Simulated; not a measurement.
# Mg6Pt2, PBE: a self-consistent calculation at fixed positions

Program: an electronic-structure code (development build), plane waves with its own PAW datasets. The cell is strained, with displaced atoms. It was generated, and needn't be a real material.

## Input

Lengths are in Å, energies in eV and positions fractional. Keys for the starting density, mixing and convergence are left out.

```yaml
crystal:
  lattice:
    - [4.552919, 0.045296, -0.006668]
    - [-2.237232, 3.897008, -0.003976]
    - [-0.012124, -0.015348, 8.309217]
  atoms:
    - { symbol: Mg, position: [0.030179, 0.005702, 0.271754] }
    - { symbol: Mg, position: [0.029094, 0.003933, 0.755725] }
    - { symbol: Pt, position: [0.266876, 0.670246, 0.25457] }
    - { symbol: Pt, position: [0.701783, 0.335639, 0.764051] }
    - { symbol: Mg, position: [0.315117, 0.688874, 0.575207] }
    - { symbol: Mg, position: [0.614983, 0.330212, 0.108275] }
    - { symbol: Mg, position: [0.361065, 0.670256, 0.907977] }
    - { symbol: Mg, position: [0.625911, 0.329321, 0.407596] }
kpoints:
  mp_grid: { grid: [5, 5, 2], shift: [0.5, 0.0, 0.0] }
magnetization:
  spin_polarized: false
scf:
  occupations: { method: fermi_dirac }
  lower_state_search: "off"
hamiltonian:
  pseudopotentials: { kind: paw }
  xc: pbe
basis:
  ecutwfc: 420
```

## Result

- Free energy: -36591.9073 eV per cell, -4573.9884 eV per atom (its zero depends on the PAW datasets)
- Energy extrapolated to zero smearing: -36591.8460 eV per cell
- Valence electrons: 96
- k-points at the start of the run: 26
- Spin: not polarised

Electrons near each atom are the smooth valence density's integral over a sphere (radii in Å: Mg 1.40, Pt 1.40). The spheres may overlap, only waves up to 11 Å⁻¹ are summed, and the values aren't ionic charges.

| Atom | Electrons |
|---|---|
| Mg 1 | 9.49 |
| Mg 2 | 9.22 |
| Pt 3 | 17.14 |
| Pt 4 | 17.02 |
| Mg 5 | 9.06 |
| Mg 6 | 9.09 |
| Mg 7 | 9.04 |
| Mg 8 | 9.13 |

Long-wave Fourier components of the smooth valence density, as its integral over the cell times exp(-iG·r), in electrons:

| h k l | d, Å | Re | Im |
|---|---|---|---|
| 0 0 1 | 8.309 | -0.98 | -1.63 |
| 0 0 2 | 4.155 | -30.3 | 6.36 |
| 1 0 0 | 3.971 | -9.61 | -5.99 |
| 0 1 0 | 3.919 | -11.8 | 0.16 |
| 1 -1 0 | 3.903 | -16.7 | -7.14 |
| 1 0 -1 | 3.589 | 9.57 | 2.16 |
| 1 0 1 | 3.577 | -14.4 | 2.46 |
| 0 1 -1 | 3.550 | -8.33 | -2.22 |
| 0 1 1 | 3.540 | 5.32 | -0.83 |
| 1 -1 -1 | 3.533 | 0.49 | 0.19 |
| 1 -1 1 | 3.532 | 3.14 | 0.84 |
| 1 0 -2 | 2.877 | -14.7 | -0.34 |
| 1 0 2 | 2.864 | -16.7 | 0.63 |
| 0 1 -2 | 2.856 | -8.74 | 2.19 |

This state isn't known to be the ground state.
